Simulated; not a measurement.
# P6K2Ir, PBE: a self-consistent calculation at fixed positions

Program: an electronic-structure code (development build), plane waves with its own PAW datasets. The cell is disordered. It was generated, and needn't be a real material.

## Input

Lengths are in Å, energies in eV and positions fractional. Keys for the starting density, mixing and convergence are left out.

```yaml
crystal:
  lattice:
    - [5.761562, 0.484715, 0.497038]
    - [-0.208124, 6.167366, 0.266454]
    - [0.262914, 0.875327, 5.372224]
  atoms:
    - { symbol: P, position: [0.518404, 0.908059, 0.61387] }
    - { symbol: P, position: [0.77355, 0.521211, 0.612219] }
    - { symbol: P, position: [0.154728, 0.978164, 0.425053] }
    - { symbol: P, position: [0.93375, 0.156408, 0.705773] }
    - { symbol: P, position: [0.930013, 0.778049, 0.214523] }
    - { symbol: P, position: [0.571831, 0.748758, 0.059673] }
    - { symbol: K, position: [0.283832, 0.512645, 0.528598] }
    - { symbol: K, position: [0.76828, 0.283594, 0.18659] }
    - { symbol: Ir, position: [0.312794, 0.101307, 0.96708] }
kpoints:
  mp_grid: { grid: [3, 3, 4], shift: [0.0, 0.0, 0.5] }
magnetization:
  spin_polarized: false
scf:
  occupations: { method: fermi_dirac }
  lower_state_search: "off"
hamiltonian:
  pseudopotentials: { kind: paw }
  xc: pbe
basis:
  ecutwfc: 420
```

## Result

- Free energy: -19541.7891 eV per cell, -2171.3099 eV per atom (its zero depends on the PAW datasets)
- Energy extrapolated to zero smearing: -19541.6900 eV per cell
- Valence electrons: 65
- k-points at the start of the run: 18
- Spin: not polarised

Electrons near each atom are the smooth valence density's integral over a sphere (radii in Å: P 1.39, K 1.40, Ir 1.40). The spheres may overlap, only waves up to 11 Å⁻¹ are summed, and the values aren't ionic charges.

| Atom | Electrons |
|---|---|
| P 1 | 4.32 |
| P 2 | 4.36 |
| P 3 | 4.61 |
| P 4 | 4.46 |
| P 5 | 4.38 |
| P 6 | 4.31 |
| K 7 | 8.01 |
| K 8 | 7.98 |
| Ir 9 | 15.74 |

Long-wave Fourier components of the smooth valence density, as its integral over the cell times exp(-iG·r), in electrons:

| h k l | d, Å | Re | Im |
|---|---|---|---|
| 0 1 0 | 6.048 | 8.77 | -7.94 |
| 1 0 0 | 5.739 | -3.89 | -7.47 |
| 0 0 1 | 5.287 | 4.11 | -0.69 |
| 0 1 1 | 4.434 | 14.6 | -6.69 |
| 1 1 0 | 4.216 | -4.00 | -10.2 |
| 1 0 1 | 4.187 | 1.36 | -5.44 |
| 1 -1 0 | 4.112 | -0.09 | -7.21 |
| 1 1 1 | 3.761 | -7.71 | -15.8 |
| 1 0 -1 | 3.646 | -11.1 | 0.92 |
| 0 1 -1 | 3.643 | 12.1 | -9.20 |
| 1 -1 -1 | 3.301 | 3.67 | -15.9 |
| 1 -1 1 | 3.193 | -1.29 | -9.53 |
| 0 2 0 | 3.024 | 3.46 | -7.87 |
| 1 1 -1 | 2.970 | -10.1 | -2.62 |

This state isn't known to be the ground state.
